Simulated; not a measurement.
# IrCB2Ce, r2SCAN: a self-consistent calculation at fixed positions

Program: an electronic-structure code (development build), plane waves with its own PAW datasets. The cell is a crystal's, with a point defect. It was generated, and needn't be a real material.

## Input

Lengths are in Å, energies in eV and positions fractional. Keys for the starting density, mixing and convergence are left out.

```yaml
crystal:
  lattice:
    - [-0.048172, 3.972225, 0.163654]
    - [3.786987, -0.048172, -0.072201]
    - [1.966547, 1.741844, -5.374546]
  atoms:
    - { symbol: Ir, position: [0.241504, 0.744391, 0.494178] }
    - { symbol: C, position: [0.995858, 0.999872, 0.000238] }
    - { symbol: B, position: [0.158181, 0.159597, 0.70389] }
    - { symbol: B, position: [0.855211, 0.85555, 0.285683] }
    - { symbol: Ce, position: [0.493498, 0.510507, 0.997824] }
kpoints:
  mp_grid: { grid: [5, 5, 4], shift: [0.0, 0.0, 0.0] }
magnetization:
  spin_polarized: false
scf:
  occupations: { method: gaussian, width: 0.0259 }
  lower_state_search: standard
hamiltonian:
  pseudopotentials: { kind: paw }
  xc: r2scan
basis:
  ecutwfc: 500
```

## Result

- Free energy: -19103.7830 eV per cell, -3820.7566 eV per atom (its zero depends on the PAW datasets)
- Energy extrapolated to zero smearing: -19103.7821 eV per cell
- Valence electrons: 39
- k-points at the start of the run: 51
- Spin: not polarised

Electrons near each atom are the smooth valence density's integral over a sphere (radii in Å: Ir 1.40, C 1.06, B 1.15, Ce 1.40). The spheres may overlap, only waves up to 11 Å⁻¹ are summed, and the values aren't ionic charges.

| Atom | Electrons |
|---|---|
| Ir 1 | 16.04 |
| C 2 | 4.02 |
| B 3 | 2.94 |
| B 4 | 2.95 |
| Ce 5 | 9.21 |

Long-wave Fourier components of the smooth valence density, as its integral over the cell times exp(-iG·r), in electrons:

| h k l | d, Å | Re | Im |
|---|---|---|---|
| 0 0 1 | 5.404 | -3.59 | -0.45 |
| 1 0 0 | 3.821 | -0.61 | -12.4 |
| 1 0 1 | 3.626 | -1.94 | 11.3 |
| 0 1 1 | 3.612 | -0.03 | -11.3 |
| 0 1 0 | 3.533 | -1.46 | 11.7 |
| 1 0 -1 | 2.780 | -4.01 | 9.20 |
| 1 -1 0 | 2.768 | -0.80 | 0.34 |
| 1 1 1 | 2.706 | -0.85 | -1.25 |
| 0 0 2 | 2.702 | 13.0 | 0.58 |
| 0 1 2 | 2.657 | -4.33 | 8.62 |
| 0 1 -1 | 2.564 | -3.11 | -7.76 |
| 1 0 2 | 2.564 | -2.00 | -8.34 |
| 1 -1 -1 | 2.550 | 13.0 | 0.22 |
| 1 1 0 | 2.449 | 12.0 | 0.77 |

This state isn't known to be the ground state.
